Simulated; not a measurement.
# BaNi2Ga2, a composed functional: a self-consistent calculation at fixed positions

Program: an electronic-structure code (development build), plane waves with its own PAW datasets. The cell is a known structure type with other elements put in, then strained and with its atoms displaced. It was generated, and needn't be a real material.

## Input

Lengths are in Å, energies in eV and positions fractional. Keys for the starting density, mixing and convergence are left out.

```yaml
crystal:
  lattice:
    - [-0.066779, 4.346403, 0.046827]
    - [4.212097, -0.066779, 0.053768]
    - [2.001744, 2.078052, -5.683535]
  atoms:
    - { symbol: Ba, position: [0.998758, 0.9999, 0.992034] }
    - { symbol: Ni, position: [0.741238, 0.241135, 0.505793] }
    - { symbol: Ni, position: [0.254655, 0.745672, 0.494467] }
    - { symbol: Ga, position: [0.331799, 0.337176, 0.323053] }
    - { symbol: Ga, position: [0.649543, 0.642471, 0.657906] }
kpoints:
  mp_grid: { grid: [3, 3, 2], shift: [0, 0, 0] }
magnetization:
  spin_polarized: false
scf:
  occupations: { method: fermi_dirac, width: 0.0131 }
hamiltonian:
  pseudopotentials: { kind: paw }
  xc:
    exchange: hjs_pbesol
    correlation: pbesol
    exx: { coeff: 0.348, omega: 0.243 }
basis:
  ecutwfc: 420
```

## Result

The hybrid ran on the mesh above. Its free energy and density were then corrected to a 5×5×3 mesh, by adding the change that a PBEsol run showed between the two meshes.

- Free energy: -25054.6430 eV per cell, -5010.9286 eV per atom (its zero depends on the PAW datasets)
- Valence electrons: 72
- k-points at the start of the run: 10
- Spin: not polarised

Electrons near each atom are the smooth valence density's integral over a sphere (radii in Å: Ba 1.40, Ni 1.38, Ga 1.40). The spheres may overlap, only waves up to 11 Å⁻¹ are summed, and the values aren't ionic charges.

| Atom | Electrons |
|---|---|
| Ba 1 | 7.36 |
| Ni 2 | 17.85 |
| Ni 3 | 17.83 |
| Ga 4 | 12.19 |
| Ga 5 | 12.32 |

Long-wave Fourier components of the smooth valence density, as its integral over the cell times exp(-iG·r), in electrons:

| h k l | d, Å | Re | Im |
|---|---|---|---|
| 0 0 1 | 5.731 | -37.6 | -0.30 |
| 1 0 0 | 4.092 | -7.36 | -0.65 |
| 1 0 1 | 4.033 | -4.13 | -0.83 |
| 0 1 0 | 3.985 | -6.30 | -0.74 |
| 0 1 1 | 3.919 | -2.98 | -0.80 |
| 1 -1 0 | 3.072 | -5.75 | 0.72 |
| 1 1 1 | 2.976 | -6.27 | 2.02 |
| 1 0 -1 | 2.901 | 23.0 | -0.12 |
| 0 1 -1 | 2.866 | 19.3 | -0.14 |
| 0 0 2 | 2.866 | 20.8 | -0.83 |
| 1 0 2 | 2.838 | 21.0 | 3.45 |
| 0 1 2 | 2.794 | 18.4 | 3.41 |
| 1 -1 1 | 2.711 | 20.9 | -1.04 |
| 1 -1 -1 | 2.704 | 19.7 | -0.25 |

This state isn't known to be the ground state.
